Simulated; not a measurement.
# O2CuEu, PBE: a self-consistent calculation at fixed positions

Program: an electronic-structure code (development build), plane waves with its own PAW datasets. The cell is a known structure type with other elements put in, at an estimated volume. It was generated, and needn't be a real material.

## Input

Lengths are in Å, energies in eV and positions fractional. Keys for the starting density, mixing and convergence are left out.

```yaml
crystal:
  lattice:
    - [0.0, 3.140895, 0.0]
    - [2.926743, -1.570448, 0.0]
    - [-0.776811, 1.570448, -5.750254]
  atoms:
    - { symbol: O, position: [0.278, 0.761, 0.205] }
    - { symbol: O, position: [0.722, 0.239, 0.795] }
    - { symbol: Cu, position: [0.0, 0.0, 0.0] }
    - { symbol: Eu, position: [0.5, 0.5, 0.5] }
kpoints:
  mp_grid: { grid: [7, 6, 3], shift: [0.0, 0.0, 0.5] }
magnetization:
  spin_polarized: false
scf:
  occupations: { method: fermi_dirac, width: 0.0804 }
  lower_state_search: "off"
hamiltonian:
  pseudopotentials: { kind: paw }
  xc: pbe
basis:
  ecutwfc: 420
```

## Result

- Free energy: -16520.9031 eV per cell, -4130.2258 eV per atom (its zero depends on the PAW datasets)
- Energy extrapolated to zero smearing: -16520.6561 eV per cell
- Valence electrons: 48
- k-points at the start of the run: 64
- Spin: not polarised

Electrons near each atom are the smooth valence density's integral over a sphere (radii in Å: O 0.95, Cu 1.40, Eu 1.40). The spheres may overlap, only waves up to 11 Å⁻¹ are summed, and the values aren't ionic charges.

| Atom | Electrons |
|---|---|
| O 1 | 5.58 |
| O 2 | 5.58 |
| Cu 3 | 18.43 |
| Eu 4 | 14.81 |

Long-wave Fourier components of the smooth valence density, as its integral over the cell times exp(-iG·r), in electrons:

| h k l | d, Å | Re | Im |
|---|---|---|---|
| 0 0 1 | 5.750 | 6.52 | 0.00 |
| 0 1 0 | 2.900 | 5.55 | 0.00 |
| 0 0 2 | 2.875 | 16.1 | 0.00 |
| 0 1 -1 | 2.741 | 14.9 | 0.00 |
| 1 0 0 | 2.725 | 3.65 | 0.00 |
| 1 -1 1 | 2.725 | 3.65 | 0.00 |
| 1 0 1 | 2.648 | 14.1 | 0.00 |
| 1 -1 0 | 2.648 | 14.1 | 0.00 |
| 0 1 1 | 2.461 | 28.5 | 0.00 |
| 1 0 -1 | 2.312 | 26.4 | 0.00 |
| 1 -1 2 | 2.312 | 26.4 | 0.00 |
| 0 1 -2 | 2.194 | 1.52 | 0.00 |
| 1 0 2 | 2.176 | 2.98 | 0.00 |
| 1 -1 -1 | 2.176 | 2.98 | 0.00 |

This state isn't known to be the ground state.
